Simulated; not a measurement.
# Sb8Te8I8, a composed functional: a self-consistent calculation at fixed positions

Program: an electronic-structure code (development build), plane waves with its own PAW datasets. The cell is disordered. It was generated, and needn't be a real material.

## Input

Lengths are in Å, energies in eV and positions fractional. Keys for the starting density, mixing and convergence are left out.

```yaml
crystal:
  lattice:
    - [12.091299, -0.945625, 0.361571]
    - [0.585611, 10.569286, -0.509371]
    - [-1.074205, 0.762671, 6.491828]
  atoms:
    - { symbol: Sb, position: [0.546185, 0.327638, 0.036191] }
    - { symbol: Sb, position: [0.272778, 0.326424, 0.801779] }
    - { symbol: Sb, position: [0.531595, 0.459779, 0.568316] }
    - { symbol: Sb, position: [0.760066, 0.048582, 0.717227] }
    - { symbol: Sb, position: [0.025296, 0.43038, 0.984076] }
    - { symbol: Sb, position: [0.011181, 0.070666, 0.991197] }
    - { symbol: Sb, position: [0.417084, 0.736025, 0.434053] }
    - { symbol: Sb, position: [0.411137, 0.948544, 0.774116] }
    - { symbol: Te, position: [0.63647, 0.768376, 0.788903] }
    - { symbol: Te, position: [0.227646, 0.178561, 0.302208] }
    - { symbol: Te, position: [0.667159, 0.71895, 0.292139] }
    - { symbol: Te, position: [0.891894, 0.702558, 0.708928] }
    - { symbol: Te, position: [0.143645, 0.921006, 0.551144] }
    - { symbol: Te, position: [0.499203, 0.161746, 0.453125] }
    - { symbol: Te, position: [0.434977, 0.612322, 0.991858] }
    - { symbol: Te, position: [0.790976, 0.45091, 0.467326] }
    - { symbol: I, position: [0.024202, 0.710881, 0.181965] }
    - { symbol: I, position: [0.812962, 0.252461, 0.106406] }
    - { symbol: I, position: [0.624108, 0.020625, 0.118744] }
    - { symbol: I, position: [0.873602, 0.931333, 0.343163] }
    - { symbol: I, position: [0.237393, 0.899562, 0.107745] }
    - { symbol: I, position: [0.254351, 0.489671, 0.306098] }
    - { symbol: I, position: [0.998583, 0.194293, 0.518037] }
    - { symbol: I, position: [0.182271, 0.62237, 0.723707] }
kpoints:
  mp_grid: { grid: [2, 2, 3], shift: [0.0, 0.5, 0.0] }
magnetization:
  spin_polarized: false
scf:
  occupations: { method: fermi_dirac }
  lower_state_search: "off"
hamiltonian:
  pseudopotentials: { kind: paw }
  xc: { exchange: r2scan, correlation: pbesol }
basis:
  ecutwfc: 500
```

## Result

- Free energy: -168390.8527 eV per cell, -7016.2855 eV per atom (its zero depends on the PAW datasets)
- Energy extrapolated to zero smearing: -168390.5654 eV per cell
- Valence electrons: 384
- k-points at the start of the run: 6
- Spin: not polarised

Electrons near each atom are the smooth valence density's integral over a sphere (radii in Å: Sb 1.40, Te 1.40, I 1.40). The spheres may overlap, only waves up to 11 Å⁻¹ are summed, and the values aren't ionic charges.

| Atom | Electrons |
|---|---|
| Sb 1 | 12.78 |
| Sb 2 | 12.75 |
| Sb 3 | 12.77 |
| Sb 4 | 12.76 |
| Sb 5 | 12.70 |
| Sb 6 | 12.77 |
| Sb 7 | 12.80 |
| Sb 8 | 12.78 |
| Te 9 | 13.90 |
| Te 10 | 13.86 |
| Te 11 | 13.88 |
| Te 12 | 13.85 |
| Te 13 | 13.91 |
| Te 14 | 13.92 |
| Te 15 | 13.91 |
| Te 16 | 13.86 |
| I 17 | 15.04 |
| I 18 | 15.04 |
| I 19 | 15.07 |
| I 20 | 15.06 |
| I 21 | 15.04 |
| I 22 | 15.04 |
| I 23 | 15.05 |
| I 24 | 15.03 |

Long-wave Fourier components of the smooth valence density, as its integral over the cell times exp(-iG·r), in electrons:

| h k l | d, Å | Re | Im |
|---|---|---|---|
| 1 0 0 | 12.010 | 1.55 | -6.63 |
| 0 1 0 | 10.578 | 12.3 | 12.7 |
| 1 -1 0 | 8.002 | 9.09 | 20.5 |
| 1 1 0 | 7.876 | 16.7 | 9.12 |
| 0 0 1 | 6.547 | -6.60 | -16.6 |
| 1 0 -1 | 6.121 | -2.25 | 4.12 |
| 2 0 0 | 6.005 | 2.59 | -8.43 |
| 0 1 1 | 5.712 | -11.3 | -13.6 |
| 1 -1 -1 | 5.442 | -16.7 | 21.4 |
| 1 0 1 | 5.437 | 2.75 | -9.35 |
| 0 1 -1 | 5.433 | 12.6 | 2.53 |
| 0 2 0 | 5.289 | -5.52 | -8.64 |
| 2 -1 0 | 5.258 | -8.50 | -3.49 |
| 2 1 0 | 5.187 | 3.17 | -7.22 |

This state isn't known to be the ground state.
